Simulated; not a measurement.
# Cs2FeF5Na, r2SCAN0: a self-consistent calculation at fixed positions

Program: an electronic-structure code (development build), plane waves with its own PAW datasets. The cell is a crystal's, with a point defect. It was generated, and needn't be a real material.

## Input

Lengths are in Å, energies in eV and positions fractional. Keys for the starting density, mixing and convergence are left out.

```yaml
crystal:
  lattice:
    - [-0.094777, 4.530337, 4.462473]
    - [4.341339, 0.038031, 4.329665]
    - [4.252362, 4.308551, 0.127008]
  atoms:
    - { symbol: Cs, position: [0.250297, 0.25814, 0.257383] }
    - { symbol: Cs, position: [0.703949, 0.765065, 0.780522] }
    - { symbol: Fe, position: [0.030942, 0.99618, 0.01865] }
    - { symbol: F, position: [0.203498, 0.742334, 0.243607] }
    - { symbol: F, position: [0.266048, 0.72875, 0.813343] }
    - { symbol: F, position: [0.743976, 0.201457, 0.784637] }
    - { symbol: F, position: [0.277499, 0.255129, 0.731035] }
    - { symbol: F, position: [0.785751, 0.778257, 0.206388] }
    - { symbol: Na, position: [0.505187, 0.488633, 0.506577] }
kpoints:
  mp_grid: { grid: [2, 2, 2], shift: [0, 0, 0] }
magnetization:
  spin_polarized: false
scf:
  occupations: { method: gaussian, width: 0.0124 }
hamiltonian:
  pseudopotentials: { kind: paw }
  xc: r2scan0
basis:
  ecutwfc: 500
```

## Result

The hybrid ran on the mesh above. Its free energy and density were then corrected to a 4×4×4 mesh, by adding the change that an r2SCAN run showed between the two meshes.

- Free energy: -21397.8310 eV per cell, -2377.5368 eV per atom (its zero depends on the PAW datasets)
- Valence electrons: 78
- k-points at the start of the run: 8
- Spin: not polarised

Electrons near each atom are the smooth valence density's integral over a sphere (radii in Å: Cs 1.40, Fe 1.40, F 0.96, Na 1.40). The spheres may overlap, only waves up to 11 Å⁻¹ are summed, and the values aren't ionic charges.

| Atom | Electrons |
|---|---|
| Cs 1 | 6.71 |
| Cs 2 | 6.71 |
| Fe 3 | 15.64 |
| F 4 | 6.82 |
| F 5 | 6.75 |
| F 6 | 6.73 |
| F 7 | 6.76 |
| F 8 | 6.74 |
| Na 9 | 8.46 |

Long-wave Fourier components of the smooth valence density, as its integral over the cell times exp(-iG·r), in electrons:

| h k l | d, Å | Re | Im |
|---|---|---|---|
| 1 0 0 | 5.204 | 5.34 | -9.18 |
| 1 1 1 | 5.057 | 10.3 | 2.94 |
| 0 1 0 | 4.998 | 7.94 | 6.60 |
| 0 0 1 | 4.864 | 11.8 | 5.00 |
| 1 0 1 | 4.392 | 15.6 | -8.89 |
| 0 1 1 | 4.341 | 30.1 | 4.89 |
| 1 1 0 | 4.327 | 16.4 | 5.68 |
| 2 1 1 | 3.178 | 7.52 | -8.61 |
| 1 -1 0 | 3.154 | 19.3 | -1.54 |
| 1 2 1 | 3.066 | 17.9 | 5.13 |
| 1 0 -1 | 3.064 | 19.3 | 6.26 |
| 1 1 2 | 3.025 | 19.6 | -2.72 |
| 0 1 -1 | 2.994 | 7.52 | 5.95 |
| 2 0 1 | 2.719 | -3.08 | -9.64 |

This state isn't known to be the ground state.
